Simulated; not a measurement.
# ReO6Sr2, LDA +U: a self-consistent calculation at fixed positions

Program: an electronic-structure code (development build), plane waves with its own PAW datasets. The cell is a crystal's, with a point defect. It was generated, and needn't be a real material.

## Input

Lengths are in Å, energies in eV and positions fractional. Keys for the starting density, mixing and convergence are left out.

```yaml
crystal:
  lattice:
    - [0.100082, 5.656443, -0.271899]
    - [5.491714, 0.100082, 0.14205]
    - [2.694482, 3.072383, -4.102779]
  atoms:
    - { symbol: Re, position: [0.495639, 0.487156, 0.999526] }
    - { symbol: O, position: [0.189587, 0.302625, 0.018988] }
    - { symbol: O, position: [0.280237, 0.750579, 0.995494] }
    - { symbol: O, position: [0.750862, 0.745531, 0.982104] }
    - { symbol: O, position: [0.723349, 0.188125, 0.058592] }
    - { symbol: O, position: [0.261286, 0.279638, 0.457526] }
    - { symbol: O, position: [0.744354, 0.71969, 0.540981] }
    - { symbol: Sr, position: [0.707507, 0.216929, 0.489368] }
    - { symbol: Sr, position: [0.217838, 0.764582, 0.495215] }
kpoints:
  mp_grid: { grid: [4, 4, 5], shift: [0.5, 0.5, 0.5] }
magnetization:
  spin_polarized: true
scf:
  occupations: { method: fermi_dirac }
hamiltonian:
  pseudopotentials: { kind: paw }
  xc: lda
  hubbard:
    projectors: all-electron-ortho-atomic
    sites: [{ species: Re, l: d, u_eff: 2.2 }, { species: O, l: p, u_eff: 0.0 }]
    v: [{ species: [Re, O], l: [d, p], v: 0.63, r_cut: 2.217 }]
basis:
  ecutwfc: 420
```

## Result

- Free energy: -20828.6196 eV per cell, -2314.2911 eV per atom (its zero depends on the PAW datasets)
- Energy extrapolated to zero smearing: -20828.5397 eV per cell
- Valence electrons: 71
- k-points at the start of the run: 40
- Spin: collinear
- Total spin moment of the cell: about 0.8 μB

Electrons near each atom are the smooth valence density's integral over a sphere (radii in Å: Re 1.40, O 0.95, Sr 1.40). The spheres may overlap, only waves up to 11 Å⁻¹ are summed, and the values aren't ionic charges. The spin moments are the program's own, from other spheres that don't overlap.

| Atom | Electrons | Spin moment, μB |
|---|---|---|
| Re 1 | 14.76 | -0.03 |
| O 2 | 5.59 | 0.09 |
| O 3 | 5.63 | 0.15 |
| O 4 | 5.55 | 0.16 |
| O 5 | 5.48 | 0.26 |
| O 6 | 5.66 | 0.10 |
| O 7 | 5.67 | 0.02 |
| Sr 8 | 8.08 | 0.00 |
| Sr 9 | 8.05 | 0.00 |

Long-wave Fourier components of the smooth valence density, as its integral over the cell times exp(-iG·r), in electrons:

| h k l | d, Å | Re | Im |
|---|---|---|---|
| 1 0 1 | 4.840 | -11.7 | 0.01 |
| 0 1 0 | 4.647 | -10.7 | -0.06 |
| 0 1 1 | 4.421 | -16.7 | -0.65 |
| 1 0 0 | 4.416 | -11.5 | 0.04 |
| 0 0 1 | 4.019 | 8.15 | -2.38 |
| 1 1 1 | 4.010 | 8.91 | -3.30 |
| 1 -1 0 | 3.854 | 7.31 | 2.37 |
| 1 -1 1 | 2.939 | 8.56 | 7.71 |
| 1 1 2 | 2.882 | 7.36 | 2.59 |
| 2 0 1 | 2.817 | 7.41 | 3.04 |
| 1 1 0 | 2.797 | 6.35 | 4.47 |
| 0 2 1 | 2.742 | 8.18 | 3.08 |
| 1 -1 -1 | 2.647 | 5.41 | 3.48 |
| 1 0 2 | 2.517 | -2.11 | -1.09 |

This state isn't known to be the ground state.
